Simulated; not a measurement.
# MoB4, a composed functional: a self-consistent calculation at fixed positions

Program: an electronic-structure code (development build), plane waves with its own PAW datasets. The system is an isolated atom, molecule or cluster in a periodic box.

## Input

Lengths are in Å, energies in eV and positions fractional. Keys for the starting density, mixing and convergence are left out.

```yaml
crystal:
  lattice:
    - [14.539514, 0.0, 0.0]
    - [0.0, 14.502306, 0.0]
    - [0.0, 0.0, 13.860811]
  atoms:
    - { symbol: Mo, position: [0.537628741, 0.518145831, 0.497521256], spin: 2 }
    - { symbol: B, position: [0.608643358, 0.383626476, 0.476569566] }
    - { symbol: B, position: [0.425549332, 0.475823581, 0.598618836] }
    - { symbol: B, position: [0.61735525, 0.616373524, 0.401381164] }
    - { symbol: B, position: [0.38264475, 0.50328625, 0.48207898] }
kpoints:
  mp_grid: { grid: [1, 1, 1], shift: [0.0, 0.0, 0.0] }
magnetization:
  spin_polarized: true
scf:
  occupations: { method: fermi_dirac }
hamiltonian:
  pseudopotentials: { kind: paw }
  xc: { exchange: { b88: 0.36, pbe: 0.64 }, correlation: pbesol }
basis:
  ecutwfc: 420
```

## Result

- Free energy: -5578.4509 eV per cell, -1115.6902 eV per atom (its zero depends on the PAW datasets)
- Energy extrapolated to zero smearing: -5578.4130 eV per cell
- Valence electrons: 26
- k-points at the start of the run: 1
- Spin: collinear
- Total spin moment of the cell: about 2.0 μB

Electrons near each atom are the smooth valence density's integral over a sphere (radii in Å: Mo 1.40, B 1.15). The spheres may overlap, only waves up to 11 Å⁻¹ are summed, and the values aren't ionic charges. The spin moments are the program's own, from other spheres that don't overlap.

| Atom | Electrons | Spin moment, μB |
|---|---|---|
| Mo 1 | 12.58 | 0.74 |
| B 2 | 2.10 | 0.37 |
| B 3 | 2.39 | -0.01 |
| B 4 | 2.08 | 0.08 |
| B 5 | 2.37 | -0.02 |

Long-wave Fourier components of the smooth valence density, as its integral over the cell times exp(-iG·r), in electrons:

| h k l | d, Å | Re | Im |
|---|---|---|---|
| 1 0 0 | 14.540 | -22.3 | 3.58 |
| 0 1 0 | 14.502 | -23.5 | 1.11 |
| 0 0 1 | 13.861 | -23.9 | -1.00 |
| 1 1 0 | 10.268 | 19.8 | -3.55 |
| 1 -1 0 | 10.268 | 20.9 | -1.54 |
| 1 0 1 | 10.032 | 22.5 | -2.82 |
| 1 0 -1 | 10.032 | 18.7 | -3.86 |
| 0 1 1 | 10.020 | 22.8 | -0.39 |
| 0 1 -1 | 10.020 | 20.6 | -1.31 |
| 1 1 1 | 8.251 | -20.9 | 3.54 |
| 1 1 -1 | 8.251 | -16.3 | 3.01 |
| 1 -1 1 | 8.251 | -19.9 | 1.04 |
| 1 -1 -1 | 8.251 | -18.5 | 2.18 |
| 2 0 0 | 7.270 | 13.6 | -5.91 |

This state isn't known to be the ground state.
